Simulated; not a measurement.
# Sb6Pd6, r2SCAN: a self-consistent calculation at fixed positions

Program: an electronic-structure code (development build), plane waves with its own PAW datasets. The cell is a slab in vacuum. It was generated, and needn't be a real material.

## Input

Lengths are in Å, energies in eV and positions fractional. Keys for the starting density, mixing and convergence are left out.

```yaml
crystal:
  lattice:
    - [3.958028, 0.0, 0.0]
    - [-0.109598, 5.606463, 0.0]
    - [0.0, 0.0, 26.5689744]
  atoms:
    - { symbol: Sb, position: [0.610751, 0.256208, 0.36665023] }
    - { symbol: Sb, position: [0.02774, 0.293091, 0.50526265] }
    - { symbol: Sb, position: [0.460799, 0.308176, 0.63285874] }
    - { symbol: Sb, position: [0.99083, 0.792678, 0.41308337] }
    - { symbol: Sb, position: [0.489416, 0.796141, 0.53538232] }
    - { symbol: Sb, position: [0.987783, 0.816391, 0.68007798] }
    - { symbol: Pd, position: [0.069515, 0.015929, 0.32220617] }
    - { symbol: Pd, position: [0.553744, 0.047624, 0.45295618] }
    - { symbol: Pd, position: [0.024629, 0.088349, 0.58575768] }
    - { symbol: Pd, position: [0.084819, 0.498578, 0.31992202] }
    - { symbol: Pd, position: [0.499952, 0.522887, 0.44665495] }
    - { symbol: Pd, position: [0.023151, 0.572729, 0.59005881] }
kpoints:
  mp_grid: { grid: [5, 3, 1], shift: [0.0, 0.5, 0.0] }
magnetization:
  spin_polarized: false
scf:
  occupations: { method: fermi_dirac, width: 0.0188 }
  lower_state_search: "off"
hamiltonian:
  pseudopotentials: { kind: paw }
  xc: r2scan
efield:
  axis: 3
  dipole_correction: true
basis:
  ecutwfc: 500
```

## Result

- Free energy: -80909.2134 eV per cell, -6742.4344 eV per atom (its zero depends on the PAW datasets)
- Energy extrapolated to zero smearing: -80909.2064 eV per cell
- Valence electrons: 198
- k-points at the start of the run: 8
- Spin: not polarised

Electrons near each atom are the smooth valence density's integral over a sphere (radii in Å: Sb 1.40, Pd 1.40). The spheres may overlap, only waves up to 11 Å⁻¹ are summed, and the values aren't ionic charges.

| Atom | Electrons |
|---|---|
| Sb 1 | 13.22 |
| Sb 2 | 13.23 |
| Sb 3 | 13.13 |
| Sb 4 | 13.21 |
| Sb 5 | 13.14 |
| Sb 6 | 12.87 |
| Pd 7 | 17.28 |
| Pd 8 | 17.66 |
| Pd 9 | 17.62 |
| Pd 10 | 17.21 |
| Pd 11 | 17.53 |
| Pd 12 | 17.51 |

Long-wave Fourier components of the smooth valence density, as its integral over the cell times exp(-iG·r), in electrons:

| h k l | d, Å | Re | Im |
|---|---|---|---|
| 0 0 1 | 26.569 | -148 | -15.1 |
| 0 0 2 | 13.284 | 44.1 | 11.2 |
| 0 0 3 | 8.856 | 28.3 | 6.85 |
| 0 0 4 | 6.642 | -31.0 | -15.6 |
| 0 1 0 | 5.606 | 2.27 | -6.22 |
| 0 1 1 | 5.486 | -9.73 | 6.47 |
| 0 1 -1 | 5.486 | 7.36 | 4.86 |
| 0 0 5 | 5.314 | 0.68 | 0.82 |
| 0 1 2 | 5.165 | 4.36 | -0.83 |
| 0 1 -2 | 5.165 | -4.95 | -3.95 |
| 0 1 3 | 4.737 | 7.25 | -8.81 |
| 0 1 -3 | 4.737 | -8.46 | 0.38 |
| 0 0 6 | 4.428 | 7.76 | 25.1 |
| 0 1 4 | 4.284 | -9.78 | 11.4 |

This state isn't known to be the ground state.
